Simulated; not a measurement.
# TlY, r2SCAN: a self-consistent calculation at fixed positions

Program: an electronic-structure code (development build), plane waves with its own PAW datasets. The cell is a known structure type with other elements put in, then strained and with its atoms displaced. It was generated, and needn't be a real material.

## Input

Lengths are in Å, energies in eV and positions fractional. Keys for the starting density, mixing and convergence are left out.

```yaml
crystal:
  lattice:
    - [0.002415, 3.040999, 3.087777]
    - [3.034696, -0.057747, 3.147938]
    - [2.970894, 3.037359, 0.006055]
  atoms:
    - { symbol: Tl, position: [0.99955, 0.016294, 0.001758] }
    - { symbol: "Y", position: [0.458998, 0.544206, 0.496663] }
kpoints:
  mp_grid: { grid: [5, 5, 5], shift: [0.0, 0.5, 0.0] }
magnetization:
  spin_polarized: false
scf:
  occupations: { method: fermi_dirac }
  lower_state_search: "off"
hamiltonian:
  pseudopotentials: { kind: paw }
  xc: r2scan
basis:
  ecutwfc: 500
```

## Result

- Free energy: -15318.6463 eV per cell, -7659.3231 eV per atom (its zero depends on the PAW datasets)
- Energy extrapolated to zero smearing: -15318.6024 eV per cell
- Valence electrons: 24
- k-points at the start of the run: 63
- Spin: not polarised

Electrons near each atom are the smooth valence density's integral over a sphere (radii in Å: Tl 1.40, Y 1.40). The spheres may overlap, only waves up to 11 Å⁻¹ are summed, and the values aren't ionic charges.

| Atom | Electrons |
|---|---|
| Tl 1 | 11.52 |
| Y 2 | 8.84 |

Long-wave Fourier components of the smooth valence density, as its integral over the cell times exp(-iG·r), in electrons:

| h k l | d, Å | Re | Im |
|---|---|---|---|
| 0 1 0 | 3.604 | 2.19 | 0.88 |
| 1 1 1 | 3.514 | 1.91 | -0.90 |
| 1 0 0 | 3.512 | 2.17 | -1.55 |
| 0 0 1 | 3.504 | 1.96 | -0.22 |
| 1 1 0 | 3.114 | 12.5 | -0.82 |
| 1 0 1 | 3.067 | 12.1 | 1.37 |
| 0 1 1 | 3.001 | 11.8 | -2.07 |
| 0 1 -1 | 2.204 | 7.76 | -1.42 |
| 1 2 1 | 2.184 | 7.57 | -1.86 |
| 2 1 1 | 2.167 | 7.58 | 0.39 |
| 1 -1 0 | 2.167 | 7.20 | 2.16 |
| 1 0 -1 | 2.138 | 7.44 | 0.82 |
| 1 1 2 | 2.124 | 7.41 | -0.44 |
| 1 2 0 | 1.893 | 0.81 | 0.11 |

This state isn't known to be the ground state.
